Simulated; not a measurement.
# BiN2Th2, HSE06: a self-consistent calculation at fixed positions

Program: an electronic-structure code (development build), plane waves with its own PAW datasets. The cell matches entry 2106253 of the Crystallography Open Database, at 1.021 times its volume per atom.

## Input

Lengths are in Å, energies in eV and positions fractional. Keys for the starting density, mixing and convergence are left out.

```yaml
crystal:
  lattice:
    - [0.0, 4.103774, 0.0]
    - [4.103774, 0.0, 0.0]
    - [2.051887, 2.051887, -6.858086]
  atoms:
    - { symbol: Bi, position: [0.0, 0.0, 0.0] }
    - { symbol: "N", position: [0.25, 0.75, 0.5] }
    - { symbol: "N", position: [0.75, 0.25, 0.5] }
    - { symbol: Th, position: [0.344, 0.344, 0.312] }
    - { symbol: Th, position: [0.656, 0.656, 0.688] }
kpoints:
  mp_grid: { grid: [3, 3, 2], shift: [0, 0, 0] }
magnetization:
  spin_polarized: false
scf:
  occupations: { method: fermi_dirac, width: 0.0502 }
hamiltonian:
  pseudopotentials: { kind: paw }
  xc: hse06
basis:
  ecutwfc: 420
```

## Result

The hybrid ran on the mesh above. Its free energy and density were then corrected to a 5×5×3 mesh, by adding the change that a PBE run showed between the two meshes.

- Free energy: -39647.2160 eV per cell, -7929.4432 eV per atom (its zero depends on the PAW datasets)
- Valence electrons: 49
- k-points at the start of the run: 8
- Spin: not polarised

Electrons near each atom are the smooth valence density's integral over a sphere (radii in Å: Bi 1.40, N 1.02, Th 1.40). The spheres may overlap, only waves up to 11 Å⁻¹ are summed, and the values aren't ionic charges.

| Atom | Electrons |
|---|---|
| Bi 1 | 12.92 |
| N 2 | 4.90 |
| N 3 | 4.90 |
| Th 4 | 8.52 |
| Th 5 | 8.52 |

Long-wave Fourier components of the smooth valence density, as its integral over the cell times exp(-iG·r), in electrons:

| h k l | d, Å | Re | Im |
|---|---|---|---|
| 0 0 1 | 6.858 | -3.69 | 0.00 |
| 0 1 0 | 3.932 | 3.63 | 0.00 |
| 0 1 1 | 3.932 | 3.63 | 0.00 |
| 1 0 0 | 3.932 | 3.63 | 0.00 |
| 1 0 1 | 3.932 | 3.63 | 0.00 |
| 0 0 2 | 3.429 | 10.0 | 0.00 |
| 0 1 2 | 3.054 | 15.8 | 0.00 |
| 0 1 -1 | 3.054 | 15.8 | 0.00 |
| 1 0 2 | 3.054 | 15.8 | 0.00 |
| 1 0 -1 | 3.054 | 15.8 | 0.00 |
| 1 1 1 | 2.902 | 7.81 | 0.00 |
| 1 -1 0 | 2.902 | 7.82 | 0.00 |
| 1 1 0 | 2.672 | 10.9 | 0.00 |
| 1 1 2 | 2.672 | 10.9 | 0.00 |

This state isn't known to be the ground state.
